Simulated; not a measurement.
# Sc2Sb2, PBE with spin-orbit coupling: a self-consistent calculation at fixed positions

Program: an electronic-structure code (development build), plane waves with its own PAW datasets. The cell is strained, with displaced atoms. It was generated, and needn't be a real material.

## Input

Lengths are in Å, energies in eV and positions fractional. Keys for the starting density, mixing and convergence are left out.

```yaml
crystal:
  lattice:
    - [-2.871524, 5.564503, 2.799188]
    - [2.879703, -0.061593, 2.930553]
    - [2.841807, 2.779241, -0.023697]
  atoms:
    - { symbol: Sc, position: [0.273634, 0.747179, 0.489202] }
    - { symbol: Sc, position: [0.747279, 0.205501, 0.452025] }
    - { symbol: Sb, position: [0.008221, 0.00455, 0.994307] }
    - { symbol: Sb, position: [0.491039, 0.47939, 0.96031] }
kpoints:
  mp_grid: { grid: [3, 5, 5], shift: [0.0, 0.0, 0.5] }
magnetization:
  noncollinear: true
  spin_orbit: true
scf:
  occupations: { method: fermi_dirac }
hamiltonian:
  pseudopotentials: { kind: paw_fr }
  xc: pbe
basis:
  ecutwfc: 420
```

## Result

- Free energy: -17248.5620 eV per cell, -4312.1405 eV per atom (its zero depends on the PAW datasets)
- Energy extrapolated to zero smearing: -17248.5506 eV per cell
- Valence electrons: 52
- k-points at the start of the run: 38
- Spin: spinor wavefunctions, with every site's spin moment under 0.01 μB

Electrons near each atom are the smooth valence density's integral over a sphere (radii in Å: Sc 1.40, Sb 1.40). The spheres may overlap, only waves up to 11 Å⁻¹ are summed, and the values aren't ionic charges.

| Atom | Electrons |
|---|---|
| Sc 1 | 9.71 |
| Sc 2 | 9.60 |
| Sb 3 | 13.36 |
| Sb 4 | 13.48 |

Long-wave Fourier components of the smooth valence density, as the integral over the cell of the density times exp(-iG·r), in electrons:

| h k l | d, Å | Re | Im |
|---|---|---|---|
| 1 0 0 | 6.516 | -1.55 | -1.33 |
| 0 1 0 | 3.538 | 1.94 | -1.30 |
| 0 1 1 | 3.438 | -2.60 | -4.78 |
| 1 0 1 | 3.403 | 3.23 | -2.79 |
| 1 -1 0 | 3.358 | 6.04 | 2.02 |
| 0 0 1 | 3.300 | 5.67 | 0.24 |
| 1 1 1 | 3.263 | 5.91 | 0.22 |
| 2 0 0 | 3.258 | 5.80 | 1.85 |
| 1 1 0 | 2.908 | 29.2 | 1.91 |
| 1 -1 -1 | 2.858 | 27.6 | -7.82 |
| 2 0 1 | 2.795 | 27.4 | 3.01 |
| 1 0 -1 | 2.632 | -0.28 | 0.97 |
| 2 -1 0 | 2.631 | 0.33 | -0.54 |
| 2 1 1 | 2.579 | 5.26 | -3.54 |

This state isn't known to be the ground state.
